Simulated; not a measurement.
# Si2Ag, a composed functional: a self-consistent calculation at fixed positions

Program: an electronic-structure code (development build), plane waves with its own PAW datasets. The cell is a known structure type with other elements put in, at an estimated volume. It was generated, and needn't be a real material.

## Input

Lengths are in Å, energies in eV and positions fractional. Keys for the starting density, mixing and convergence are left out.

```yaml
crystal:
  lattice:
    - [3.517058, 0.0, 0.0]
    - [-1.758529, 3.045866, 0.0]
    - [0.0, 0.0, 3.798423]
  atoms:
    - { symbol: Si, position: [0.3333, 0.6667, 0.5] }
    - { symbol: Si, position: [0.6666, 0.3333, 0.5] }
    - { symbol: Ag, position: [0.0, 0.0, 0.0] }
kpoints:
  mp_grid: { grid: [6, 6, 5], shift: [0.0, 0.0, 0.0] }
magnetization:
  spin_polarized: false
scf:
  occupations: { method: gaussian, width: 0.0134 }
  lower_state_search: "off"
hamiltonian:
  pseudopotentials: { kind: paw }
  xc: { exchange: r2scan, correlation: pbesol }
basis:
  ecutwfc: 500
```

## Result

- Free energy: -8891.2757 eV per cell, -2963.7586 eV per atom (its zero depends on the PAW datasets)
- Energy extrapolated to zero smearing: -8891.2750 eV per cell
- Valence electrons: 27
- k-points at the start of the run: 39
- Spin: not polarised

Electrons near each atom are the smooth valence density's integral over a sphere (radii in Å: Si 1.40, Ag 1.40). The spheres may overlap, only waves up to 11 Å⁻¹ are summed, and the values aren't ionic charges.

| Atom | Electrons |
|---|---|
| Si 1 | 4.53 |
| Si 2 | 4.53 |
| Ag 3 | 18.31 |

Long-wave Fourier components of the smooth valence density, as its integral over the cell times exp(-iG·r), in electrons:

| h k l | d, Å | Re | Im |
|---|---|---|---|
| 0 0 1 | 3.798 | 10.8 | 0.00 |
| 0 1 0 | 3.046 | 11.6 | 0.00 |
| 1 0 0 | 3.046 | 11.6 | 0.00 |
| 1 -1 0 | 3.046 | 11.6 | 0.00 |
| 0 1 1 | 2.376 | 10.8 | 0.00 |
| 0 1 -1 | 2.376 | 10.8 | 0.00 |
| 1 0 1 | 2.376 | 10.8 | 0.00 |
| 1 0 -1 | 2.376 | 10.8 | 0.00 |
| 1 -1 1 | 2.376 | 10.8 | 0.00 |
| 1 -1 -1 | 2.376 | 10.8 | 0.00 |
| 0 0 2 | 1.899 | 7.85 | 0.00 |
| 1 1 0 | 1.758 | 6.39 | 0.00 |
| 1 -2 0 | 1.758 | 6.39 | 0.00 |
| 2 -1 0 | 1.758 | 6.39 | 0.00 |

This state isn't known to be the ground state.
